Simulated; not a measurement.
# Cd6Lu2, r2SCAN: a self-consistent calculation at fixed positions

Program: an electronic-structure code (development build), plane waves with its own PAW datasets. The cell matches entry 1524111 of the Crystallography Open Database, at 0.988 times its volume per atom.

## Input

Lengths are in Å, energies in eV and positions fractional. Keys for the starting density, mixing and convergence are left out.

```yaml
crystal:
  lattice:
    - [3.555331, 5.236892, 0.0]
    - [3.555331, -5.236892, 0.0]
    - [0.0, 0.0, -4.751396]
  atoms:
    - { symbol: Cd, position: [0.3079, 0.1179, 0.75] }
    - { symbol: Cd, position: [0.6921, 0.8821, 0.25] }
    - { symbol: Cd, position: [0.1179, 0.3079, 0.25] }
    - { symbol: Cd, position: [0.8821, 0.6921, 0.75] }
    - { symbol: Lu, position: [0.3679, 0.6321, 0.75] }
    - { symbol: Lu, position: [0.6321, 0.3679, 0.25] }
    - { symbol: Cd, position: [0.8249, 0.1751, 0.75] }
    - { symbol: Cd, position: [0.1751, 0.8249, 0.25] }
kpoints:
  mp_grid: { grid: [3, 3, 4], shift: [0.5, 0.5, 0.0] }
magnetization:
  spin_polarized: false
scf:
  occupations: { method: fermi_dirac, width: 0.0247 }
  lower_state_search: "off"
hamiltonian:
  pseudopotentials: { kind: paw }
  xc: r2scan
basis:
  ecutwfc: 500
```

## Result

- Free energy: -79098.5329 eV per cell, -9887.3166 eV per atom (its zero depends on the PAW datasets)
- Energy extrapolated to zero smearing: -79098.5278 eV per cell
- Valence electrons: 170
- k-points at the start of the run: 12
- Spin: not polarised

Electrons near each atom are the smooth valence density's integral over a sphere (radii in Å: Cd 1.40, Lu 1.40). The spheres may overlap, only waves up to 11 Å⁻¹ are summed, and the values aren't ionic charges.

| Atom | Electrons |
|---|---|
| Cd 1 | 18.85 |
| Cd 2 | 18.85 |
| Cd 3 | 18.85 |
| Cd 4 | 18.85 |
| Lu 5 | 22.79 |
| Lu 6 | 22.79 |
| Cd 7 | 18.82 |
| Cd 8 | 18.82 |

Long-wave Fourier components of the smooth valence density, as its integral over the cell times exp(-iG·r), in electrons:

| h k l | d, Å | Re | Im |
|---|---|---|---|
| 0 1 0 | 5.883 | -0.22 | 0.00 |
| 1 0 0 | 5.883 | -0.22 | 0.00 |
| 1 -1 0 | 5.237 | 1.28 | 0.00 |
| 0 1 1 | 3.696 | -8.89 | 0.00 |
| 0 1 -1 | 3.696 | 8.89 | 0.00 |
| 1 0 1 | 3.696 | 8.89 | 0.00 |
| 1 0 -1 | 3.696 | -8.89 | 0.00 |
| 1 1 0 | 3.555 | 13.9 | 0.00 |
| 1 -1 1 | 3.519 | -5.80 | 0.00 |
| 1 -1 -1 | 3.519 | 5.80 | 0.00 |
| 1 -2 0 | 3.134 | -2.40 | 0.00 |
| 2 -1 0 | 3.134 | -2.40 | 0.00 |
| 0 2 0 | 2.942 | -36.2 | 0.00 |
| 2 0 0 | 2.942 | -36.2 | 0.00 |

This state isn't known to be the ground state.
